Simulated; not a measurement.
# CdPd, a composed functional: a self-consistent calculation at fixed positions

Program: an electronic-structure code (development build), plane waves with its own PAW datasets. The cell matches entry 1524979 of the Crystallography Open Database, at 1.036 times its volume per atom.

## Input

Lengths are in Å, energies in eV and positions fractional. Keys for the starting density, mixing and convergence are left out.

```yaml
crystal:
  lattice:
    - [3.063597, 0.0, 0.0]
    - [0.0, 3.063597, 0.0]
    - [0.0, 0.0, 3.674171]
  atoms:
    - { symbol: Cd, position: [0.0, 0.0, 0.0] }
    - { symbol: Pd, position: [0.5, 0.5, 0.5], spin: 1.0 }
kpoints:
  mp_grid: { grid: [4, 4, 3], shift: [0, 0, 0] }
magnetization:
  spin_polarized: true
scf:
  occupations: { method: fermi_dirac, width: 0.1055 }
hamiltonian:
  pseudopotentials: { kind: paw }
  xc:
    exchange: pbe
    correlation: pbe
    exx: { coeff: 0.123, omega: 0.324 }
basis:
  ecutwfc: 420
```

## Result

The hybrid ran on the mesh above. Its free energy and density were then corrected to a 6×6×5 mesh, by adding the change that a PBE run showed between the two meshes.

- Free energy: -15231.2177 eV per cell, -7615.6088 eV per atom (its zero depends on the PAW datasets)
- Valence electrons: 38
- k-points at the start of the run: 12
- Spin: collinear, with every site's spin moment under 0.01 μB

Electrons near each atom are the smooth valence density's integral over a sphere (radii in Å: Cd 1.40, Pd 1.40). The spheres may overlap, only waves up to 11 Å⁻¹ are summed, and the values aren't ionic charges.

| Atom | Electrons |
|---|---|
| Cd 1 | 18.86 |
| Pd 2 | 17.28 |

Long-wave Fourier components of the smooth valence density, as its integral over the cell times exp(-iG·r), in electrons:

| h k l | d, Å | Re | Im |
|---|---|---|---|
| 0 0 1 | 3.674 | 1.72 | 0.00 |
| 0 1 0 | 3.064 | 1.77 | 0.00 |
| 1 0 0 | 3.064 | 1.77 | 0.00 |
| 0 1 1 | 2.353 | 20.2 | 0.00 |
| 0 1 -1 | 2.353 | 20.2 | 0.00 |
| 1 0 1 | 2.353 | 20.2 | 0.00 |
| 1 0 -1 | 2.353 | 20.2 | 0.00 |
| 1 1 0 | 2.166 | 18.5 | 0.00 |
| 1 -1 0 | 2.166 | 18.5 | 0.00 |
| 1 1 1 | 1.866 | 1.81 | 0.00 |
| 1 1 -1 | 1.866 | 1.81 | 0.00 |
| 1 -1 1 | 1.866 | 1.81 | 0.00 |
| 1 -1 -1 | 1.866 | 1.81 | 0.00 |
| 0 0 2 | 1.837 | 14.7 | 0.00 |

This state isn't known to be the ground state.
